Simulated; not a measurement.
# Ni4Ir4Sr2, r2SCAN: a self-consistent calculation at fixed positions

Program: an electronic-structure code (development build), plane waves with its own PAW datasets. The cell is a known structure type with other elements put in, then strained and with its atoms displaced. It was generated, and needn't be a real material.

## Input

Lengths are in Å, energies in eV and positions fractional. Keys for the starting density, mixing and convergence are left out.

```yaml
crystal:
  lattice:
    - [-0.007683, 5.026661, 3.167165]
    - [0.110861, -4.957561, 3.058324]
    - [5.704883, -0.103235, -3.018581]
  atoms:
    - { symbol: Ni, position: [0.350398, 0.711574, 0.009949] }
    - { symbol: Ni, position: [0.656916, 0.308437, 0.000521] }
    - { symbol: Ni, position: [0.409911, 0.562024, 0.487987] }
    - { symbol: Ni, position: [0.02947, 0.927337, 0.493758] }
    - { symbol: Ir, position: [0.363703, 0.384286, 0.746906] }
    - { symbol: Ir, position: [0.623225, 0.634666, 0.257044] }
    - { symbol: Ir, position: [0.343069, 0.857419, 0.755703] }
    - { symbol: Ir, position: [0.128355, 0.642356, 0.272668] }
    - { symbol: Sr, position: [0.986411, 0.999433, 0.005425] }
    - { symbol: Sr, position: [0.768797, 0.259701, 0.497529] }
kpoints:
  mp_grid: { grid: [4, 4, 3], shift: [0.0, 0.0, 0.0] }
magnetization:
  spin_polarized: false
scf:
  occupations: { method: fermi_dirac }
  lower_state_search: "off"
hamiltonian:
  pseudopotentials: { kind: paw }
  xc: r2scan
basis:
  ecutwfc: 500
```

## Result

- Free energy: -78282.3086 eV per cell, -7828.2309 eV per atom (its zero depends on the PAW datasets)
- Energy extrapolated to zero smearing: -78282.1212 eV per cell
- Valence electrons: 160
- k-points at the start of the run: 26
- Spin: not polarised

Electrons near each atom are the smooth valence density's integral over a sphere (radii in Å: Ni 1.38, Ir 1.40, Sr 1.40). The spheres may overlap, only waves up to 11 Å⁻¹ are summed, and the values aren't ionic charges.

| Atom | Electrons |
|---|---|
| Ni 1 | 18.95 |
| Ni 2 | 18.20 |
| Ni 3 | 18.79 |
| Ni 4 | 18.60 |
| Ir 5 | 16.31 |
| Ir 6 | 16.52 |
| Ir 7 | 16.50 |
| Ir 8 | 16.25 |
| Sr 9 | 8.06 |
| Sr 10 | 8.07 |

Long-wave Fourier components of the smooth valence density, as its integral over the cell times exp(-iG·r), in electrons:

| h k l | d, Å | Re | Im |
|---|---|---|---|
| 0 0 1 | 5.753 | -2.46 | -3.23 |
| 1 -1 0 | 4.990 | 2.43 | 4.02 |
| 1 0 0 | 4.868 | -25.1 | -25.6 |
| 0 1 0 | 4.834 | -22.7 | 29.2 |
| 1 0 -1 | 4.811 | -35.4 | 21.7 |
| 0 1 -1 | 4.688 | -20.2 | -23.2 |
| 1 -1 -1 | 3.816 | -27.4 | -3.10 |
| 1 -1 1 | 3.725 | -26.1 | -4.54 |
| 0 1 1 | 3.154 | 14.8 | 5.54 |
| 1 0 1 | 3.137 | 0.78 | -4.99 |
| 1 1 -1 | 3.111 | 0.06 | -8.21 |
| 1 0 -2 | 3.091 | 2.79 | 10.7 |
| 0 1 -2 | 3.034 | 13.2 | -6.87 |
| 0 0 2 | 2.876 | 24.0 | 5.06 |

This state isn't known to be the ground state.
